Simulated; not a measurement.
# Pb2Ga4O8, r2SCAN: a self-consistent calculation at fixed positions

Program: an electronic-structure code (development build), plane waves with its own PAW datasets. The cell is disordered. It was generated, and needn't be a real material.

## Input

Lengths are in Å, energies in eV and positions fractional. Keys for the starting density, mixing and convergence are left out.

```yaml
crystal:
  lattice:
    - [5.453442, 0.113789, 0.11616]
    - [-0.827781, 5.95965, -1.3192]
    - [1.058238, 0.135853, 7.375583]
  atoms:
    - { symbol: Pb, position: [0.159136, 0.385702, 0.995336] }
    - { symbol: Pb, position: [0.208359, 0.738876, 0.393385] }
    - { symbol: Ga, position: [0.266875, 0.261439, 0.495103] }
    - { symbol: Ga, position: [0.730144, 0.374282, 0.760605] }
    - { symbol: Ga, position: [0.761022, 0.89226, 0.250955] }
    - { symbol: Ga, position: [0.695447, 0.94194, 0.88188] }
    - { symbol: O, position: [0.417443, 0.616146, 0.704486] }
    - { symbol: O, position: [0.728603, 0.765099, 0.551765] }
    - { symbol: O, position: [0.076408, 0.731505, 0.84831] }
    - { symbol: O, position: [0.612027, 0.508694, 0.349325] }
    - { symbol: O, position: [0.215919, 0.011402, 0.730351] }
    - { symbol: O, position: [0.560467, 0.275052, 0.113086] }
    - { symbol: O, position: [0.843955, 0.293738, 0.410896] }
    - { symbol: O, position: [0.206748, 0.046835, 0.166802] }
kpoints:
  mp_grid: { grid: [4, 3, 3], shift: [0.5, 0.5, 0.0] }
magnetization:
  spin_polarized: false
scf:
  occupations: { method: fermi_dirac, width: 0.1178 }
  lower_state_search: "off"
hamiltonian:
  pseudopotentials: { kind: paw }
  xc: r2scan
basis:
  ecutwfc: 500
```

## Result

- Free energy: -43525.4584 eV per cell, -3108.9613 eV per atom (its zero depends on the PAW datasets)
- Energy extrapolated to zero smearing: -43525.2807 eV per cell
- Valence electrons: 128
- k-points at the start of the run: 18
- Spin: not polarised

Electrons near each atom are the smooth valence density's integral over a sphere (radii in Å: Pb 1.40, Ga 1.40, O 0.95). The spheres may overlap, only waves up to 11 Å⁻¹ are summed, and the values aren't ionic charges.

| Atom | Electrons |
|---|---|
| Pb 1 | 11.72 |
| Pb 2 | 11.76 |
| Ga 3 | 11.44 |
| Ga 4 | 11.49 |
| Ga 5 | 11.51 |
| Ga 6 | 11.41 |
| O 7 | 5.31 |
| O 8 | 5.34 |
| O 9 | 5.29 |
| O 10 | 5.26 |
| O 11 | 5.32 |
| O 12 | 5.32 |
| O 13 | 5.33 |
| O 14 | 5.35 |

Long-wave Fourier components of the smooth valence density, as the integral over the cell of the density times exp(-iG·r), in electrons:

| h k l | d, Å | Re | Im |
|---|---|---|---|
| 0 0 1 | 7.207 | -5.18 | 1.75 |
| 0 1 0 | 5.995 | 0.20 | -2.24 |
| 1 0 0 | 5.362 | -0.90 | 1.52 |
| 0 1 -1 | 5.136 | 4.42 | 1.08 |
| 1 0 1 | 4.629 | 0.18 | 4.05 |
| 0 1 1 | 4.216 | 7.75 | -11.2 |
| 1 -1 0 | 4.181 | 9.12 | 3.03 |
| 1 -1 1 | 4.085 | -4.63 | 0.44 |
| 1 0 -1 | 4.036 | 5.56 | 7.51 |
| 1 1 0 | 3.834 | -2.67 | 7.44 |
| 0 0 2 | 3.603 | -5.89 | 18.3 |
| 1 1 -1 | 3.421 | -13.9 | 9.68 |
| 0 1 -2 | 3.400 | 1.94 | -12.2 |
| 1 1 1 | 3.351 | -1.01 | 15.6 |

This state isn't known to be the ground state.
